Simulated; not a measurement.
# Ba2Cd2Sb2F, r2SCAN: a self-consistent calculation at fixed positions

Program: an electronic-structure code (development build), plane waves with its own PAW datasets. The cell is a crystal's, with a point defect. It was generated, and needn't be a real material.

## Input

Lengths are in Å, energies in eV and positions fractional. Keys for the starting density, mixing and convergence are left out.

```yaml
crystal:
  lattice:
    - [4.624936, -0.034789, 0.052505]
    - [-0.034789, 4.58116, -0.020132]
    - [0.111678, -0.042821, 9.591646]
  atoms:
    - { symbol: Ba, position: [0.204497, 0.311914, 0.359058] }
    - { symbol: Ba, position: [0.703102, 0.740265, 0.678847] }
    - { symbol: Cd, position: [0.296737, 0.819744, 0.995946] }
    - { symbol: Cd, position: [0.708069, 0.229012, 0.035323] }
    - { symbol: Sb, position: [0.202833, 0.292606, 0.789606] }
    - { symbol: Sb, position: [0.754294, 0.734573, 0.228697] }
    - { symbol: F, position: [0.188274, 0.75053, 0.488044] }
kpoints:
  mp_grid: { grid: [4, 4, 2], shift: [0.5, 0.5, 0.0] }
magnetization:
  spin_polarized: false
scf:
  occupations: { method: gaussian, width: 0.2658 }
  lower_state_search: "off"
hamiltonian:
  pseudopotentials: { kind: paw }
  xc: r2scan
basis:
  ecutwfc: 500
```

## Result

- Free energy: -42279.0829 eV per cell, -6039.8690 eV per atom (its zero depends on the PAW datasets)
- Energy extrapolated to zero smearing: -42279.0341 eV per cell
- Valence electrons: 97
- k-points at the start of the run: 16
- Spin: not polarised

Electrons near each atom are the smooth valence density's integral over a sphere (radii in Å: Ba 1.40, Cd 1.40, Sb 1.40, F 0.96). The spheres may overlap, only waves up to 11 Å⁻¹ are summed, and the values aren't ionic charges.

| Atom | Electrons |
|---|---|
| Ba 1 | 7.42 |
| Ba 2 | 7.37 |
| Cd 3 | 18.69 |
| Cd 4 | 18.71 |
| Sb 5 | 13.18 |
| Sb 6 | 13.18 |
| F 7 | 6.73 |

Long-wave Fourier components of the smooth valence density, as its integral over the cell times exp(-iG·r), in electrons:

| h k l | d, Å | Re | Im |
|---|---|---|---|
| 0 0 1 | 9.589 | 26.9 | -3.42 |
| 0 0 2 | 4.795 | 11.0 | -1.54 |
| 1 0 0 | 4.624 | -3.01 | -5.37 |
| 0 1 0 | 4.581 | 2.36 | 5.78 |
| 1 0 1 | 4.203 | 5.60 | 6.43 |
| 0 1 -1 | 4.147 | -0.02 | -6.83 |
| 1 0 -1 | 4.128 | -26.6 | 4.60 |
| 0 1 1 | 4.120 | 18.7 | -8.38 |
| 1 0 2 | 3.367 | 13.9 | -4.43 |
| 0 1 -2 | 3.326 | 5.26 | 5.89 |
| 0 1 2 | 3.298 | 17.5 | 0.33 |
| 1 0 -2 | 3.291 | -28.6 | -14.3 |
| 1 -1 0 | 3.279 | -9.13 | 1.17 |
| 1 1 0 | 3.230 | 2.51 | -3.72 |

This state isn't known to be the ground state.
